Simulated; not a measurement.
# BiPbBr2O2, a composed functional: a self-consistent calculation at fixed positions

Program: an electronic-structure code (development build), plane waves with its own PAW datasets. The cell is a crystal's, with a point defect. It was generated, and needn't be a real material.

## Input

Lengths are in Å, energies in eV and positions fractional. Keys for the starting density, mixing and convergence are left out.

```yaml
crystal:
  lattice:
    - [3.97676, -0.003269, -0.004891]
    - [-0.003269, 4.042489, -0.001574]
    - [-0.00939, -0.003022, 7.701534]
  atoms:
    - { symbol: Bi, position: [0.017038, 0.480147, 0.173361] }
    - { symbol: Pb, position: [0.494783, 0.993614, 0.82018] }
    - { symbol: Br, position: [0.992369, 0.469435, 0.618174] }
    - { symbol: Br, position: [0.498819, 0.016719, 0.379979] }
    - { symbol: O, position: [0.990659, 0.013572, 0.984297] }
    - { symbol: O, position: [0.492971, 0.490861, 0.010005] }
kpoints:
  mp_grid: { grid: [5, 5, 3], shift: [0.5, 0.5, 0.5] }
magnetization:
  spin_polarized: false
scf:
  occupations: { method: fermi_dirac }
  lower_state_search: "off"
hamiltonian:
  pseudopotentials: { kind: paw }
  xc: { exchange: { b88: 0.29, slater: 0.71 }, correlation: pbe }
total_charge: 1
basis:
  ecutwfc: 420
```

## Result

- Free energy: -30257.7595 eV per cell, -5042.9599 eV per atom (its zero depends on the PAW datasets)
- Energy extrapolated to zero smearing: -30257.6745 eV per cell
- Valence electrons: 54
- k-points at the start of the run: 38
- Spin: not polarised

Electrons near each atom are the smooth valence density's integral over a sphere (radii in Å: Bi 1.40, Pb 1.40, Br 1.40, O 0.95). The spheres may overlap, only waves up to 11 Å⁻¹ are summed, and the values aren't ionic charges.

| Atom | Electrons |
|---|---|
| Bi 1 | 12.44 |
| Pb 2 | 11.68 |
| Br 3 | 5.79 |
| Br 4 | 5.84 |
| O 5 | 5.43 |
| O 6 | 5.44 |

Long-wave Fourier components of the smooth valence density, as its integral over the cell times exp(-iG·r), in electrons:

| h k l | d, Å | Re | Im |
|---|---|---|---|
| 0 0 1 | 7.702 | 13.9 | -0.37 |
| 0 1 0 | 4.043 | -0.44 | -2.84 |
| 1 0 0 | 3.977 | 0.46 | -1.12 |
| 0 0 2 | 3.851 | -0.86 | -0.49 |
| 0 1 -1 | 3.580 | 0.51 | -12.0 |
| 0 1 1 | 3.578 | -1.65 | 11.4 |
| 1 0 -1 | 3.537 | 1.24 | 9.41 |
| 1 0 1 | 3.530 | -0.29 | -10.6 |
| 1 -1 0 | 2.837 | -10.6 | 2.35 |
| 1 1 0 | 2.833 | -10.7 | -0.67 |
| 0 1 -2 | 2.789 | 0.72 | -17.4 |
| 0 1 2 | 2.787 | -1.46 | 16.9 |
| 1 0 -2 | 2.770 | 0.62 | 15.0 |
| 1 0 2 | 2.763 | -0.14 | -13.7 |

This state isn't known to be the ground state.
